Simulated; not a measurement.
# KBa11O12, r2SCAN +U: a self-consistent calculation at fixed positions

Program: an electronic-structure code (development build), plane waves with its own PAW datasets. The cell is a crystal's, with a point defect. It was generated, and needn't be a real material.

## Input

Lengths are in Å, energies in eV and positions fractional. Keys for the starting density, mixing and convergence are left out.

```yaml
crystal:
  lattice:
    - [0.0, 5.50562418, 5.50562418]
    - [5.50562418, 0.0, 5.50562418]
    - [8.25843627, 8.25843627, 0.0]
  atoms:
    - { symbol: K, position: [0.0, 0.0, 0.0] }
    - { symbol: Ba, position: [0.0, 0.0, 0.333333333] }
    - { symbol: Ba, position: [0.0, 0.0, 0.666666667] }
    - { symbol: Ba, position: [0.0, 0.5, 0.0] }
    - { symbol: Ba, position: [0.0, 0.5, 0.333333333] }
    - { symbol: Ba, position: [0.0, 0.5, 0.666666667] }
    - { symbol: Ba, position: [0.5, 0.0, 0.0] }
    - { symbol: Ba, position: [0.5, 0.0, 0.333333333] }
    - { symbol: Ba, position: [0.5, 0.0, 0.666666667] }
    - { symbol: Ba, position: [0.5, 0.5, 0.0] }
    - { symbol: Ba, position: [0.5, 0.5, 0.333333333] }
    - { symbol: Ba, position: [0.5, 0.5, 0.666666667] }
    - { symbol: O, position: [0.25, 0.25, 0.166666667] }
    - { symbol: O, position: [0.25, 0.25, 0.5] }
    - { symbol: O, position: [0.25, 0.25, 0.833333333] }
    - { symbol: O, position: [0.25, 0.75, 0.166666667], spin: 1.0 }
    - { symbol: O, position: [0.25, 0.75, 0.5] }
    - { symbol: O, position: [0.25, 0.75, 0.833333333] }
    - { symbol: O, position: [0.75, 0.25, 0.166666667] }
    - { symbol: O, position: [0.75, 0.25, 0.5] }
    - { symbol: O, position: [0.75, 0.25, 0.833333333] }
    - { symbol: O, position: [0.75, 0.75, 0.166666667] }
    - { symbol: O, position: [0.75, 0.75, 0.5] }
    - { symbol: O, position: [0.75, 0.75, 0.833333333] }
kpoints:
  mp_grid: { grid: [3, 3, 2], shift: [0.0, 0.0, 0.0] }
magnetization:
  spin_polarized: true
scf:
  occupations: { method: fermi_dirac }
hamiltonian:
  pseudopotentials: { kind: paw }
  xc: r2scan
  hubbard:
    projectors: all-electron-ortho-atomic
    sites: [{ species: O, l: p, u_eff: 7.56 }]
basis:
  ecutwfc: 500
```

## Result

- Free energy: -73986.0763 eV per cell, -3082.7532 eV per atom (its zero depends on the PAW datasets)
- Energy extrapolated to zero smearing: -73986.0763 eV per cell
- Valence electrons: 191
- k-points at the start of the run: 10
- Spin: collinear
- Total spin moment of the cell: about 1.0 μB

Electrons near each atom are the smooth valence density's integral over a sphere (radii in Å: K 1.40, Ba 1.40, O 0.95). The spheres may overlap, only waves up to 11 Å⁻¹ are summed, and the values aren't ionic charges. The spin moments are the program's own, from other spheres that don't overlap.

| Atom | Electrons | Spin moment, μB |
|---|---|---|
| K 1 | 7.89 | 0.01 |
| Ba 2 | 7.38 | 0.00 |
| Ba 3 | 7.38 | 0.00 |
| Ba 4 | 7.38 | 0.00 |
| Ba 5 | 7.38 | 0.00 |
| Ba 6 | 7.38 | 0.00 |
| Ba 7 | 7.38 | 0.00 |
| Ba 8 | 7.38 | 0.00 |
| Ba 9 | 7.38 | 0.00 |
| Ba 10 | 7.38 | 0.00 |
| Ba 11 | 7.38 | 0.02 |
| Ba 12 | 7.39 | 0.00 |
| O 13 | 5.73 | 0.00 |
| O 14 | 5.73 | 0.00 |
| O 15 | 5.72 | 0.00 |
| O 16 | 5.50 | 0.92 |
| O 17 | 5.73 | 0.00 |
| O 18 | 5.71 | 0.00 |
| O 19 | 5.71 | 0.00 |
| O 20 | 5.73 | 0.01 |
| O 21 | 5.71 | 0.00 |
| O 22 | 5.71 | 0.00 |
| O 23 | 5.73 | 0.00 |
| O 24 | 5.73 | 0.00 |

Long-wave Fourier components of the smooth valence density, as its integral over the cell times exp(-iG·r), in electrons:

| h k l | d, Å | Re | Im |
|---|---|---|---|
| 0 0 1 | 9.536 | -0.41 | 0.31 |
| 1 1 1 | 6.743 | -0.06 | 0.33 |
| 1 0 1 | 6.357 | 0.55 | 0.20 |
| 0 1 0 | 6.357 | 0.19 | -0.34 |
| 0 1 1 | 6.357 | -0.15 | -0.24 |
| 1 0 0 | 6.357 | 0.18 | 0.34 |
| 1 1 0 | 5.506 | -0.03 | 0.00 |
| 1 1 2 | 5.506 | 0.58 | 0.30 |
| 0 0 2 | 4.768 | 0.83 | 0.29 |
| 0 1 2 | 4.626 | 0.37 | 0.29 |
| 1 0 2 | 4.626 | 1.18 | -0.17 |
| 0 1 -1 | 4.626 | 1.02 | -0.18 |
| 1 0 -1 | 4.626 | 0.39 | 0.21 |
| 1 1 -1 | 3.893 | 0.93 | -0.42 |

This state isn't known to be the ground state.
